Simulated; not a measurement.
# Y2O4Pt2, r2SCAN: a self-consistent calculation at fixed positions

Program: an electronic-structure code (development build), plane waves with its own PAW datasets. The cell is disordered. It was generated, and needn't be a real material.

## Input

Lengths are in Å, energies in eV and positions fractional. Keys for the starting density, mixing and convergence are left out.

```yaml
crystal:
  lattice:
    - [5.691939, -0.358987, -0.766293]
    - [0.123465, 5.076459, -0.178783]
    - [-0.131961, 1.188275, 4.893483]
  atoms:
    - { symbol: "Y", position: [0.217033, 0.031406, 0.309724] }
    - { symbol: "Y", position: [0.822957, 0.505546, 0.368758] }
    - { symbol: O, position: [0.835307, 0.51341, 0.869991] }
    - { symbol: O, position: [0.323829, 0.522855, 0.072176] }
    - { symbol: O, position: [0.649992, 0.219675, 0.99568] }
    - { symbol: O, position: [0.088672, 0.178015, 0.772384] }
    - { symbol: Pt, position: [0.380991, 0.470644, 0.646927] }
    - { symbol: Pt, position: [0.703488, 0.943954, 0.689473] }
kpoints:
  mp_grid: { grid: [3, 4, 4], shift: [0.0, 0.0, 0.0] }
magnetization:
  spin_polarized: false
scf:
  occupations: { method: cold, width: 0.0218 }
  lower_state_search: "off"
hamiltonian:
  pseudopotentials: { kind: paw }
  xc: r2scan
basis:
  ecutwfc: 500
```

## Result

- Free energy: -35062.1462 eV per cell, -4382.7683 eV per atom (its zero depends on the PAW datasets)
- Energy extrapolated to zero smearing: -35062.1464 eV per cell
- Valence electrons: 82
- k-points at the start of the run: 26
- Spin: not polarised

Electrons near each atom are the smooth valence density's integral over a sphere (radii in Å: Y 1.40, O 0.95, Pt 1.40). The spheres may overlap, only waves up to 11 Å⁻¹ are summed, and the values aren't ionic charges.

| Atom | Electrons |
|---|---|
| Y 1 | 8.55 |
| Y 2 | 8.64 |
| O 3 | 5.43 |
| O 4 | 5.40 |
| O 5 | 5.41 |
| O 6 | 5.48 |
| Pt 7 | 16.70 |
| Pt 8 | 16.71 |

Long-wave Fourier components of the smooth valence density, as its integral over the cell times exp(-iG·r), in electrons:

| h k l | d, Å | Re | Im |
|---|---|---|---|
| 1 0 0 | 5.671 | -8.62 | 4.85 |
| 0 1 0 | 4.978 | -8.23 | -7.76 |
| 0 0 1 | 4.866 | -7.84 | 19.6 |
| 1 0 -1 | 4.041 | 11.2 | 9.08 |
| 0 1 1 | 3.885 | -0.20 | -3.67 |
| 1 1 0 | 3.742 | -0.26 | 7.29 |
| 1 -1 0 | 3.740 | 10.4 | 9.00 |
| 1 -1 -1 | 3.424 | 13.2 | -13.4 |
| 1 0 1 | 3.421 | -5.97 | -4.94 |
| 0 1 -1 | 3.179 | -2.84 | -5.12 |
| 1 1 1 | 3.024 | -10.9 | -2.78 |
| 1 1 -1 | 2.912 | 17.4 | 2.35 |
| 2 0 0 | 2.835 | -19.3 | 5.57 |
| 1 -1 1 | 2.652 | -25.1 | 5.22 |

This state isn't known to be the ground state.
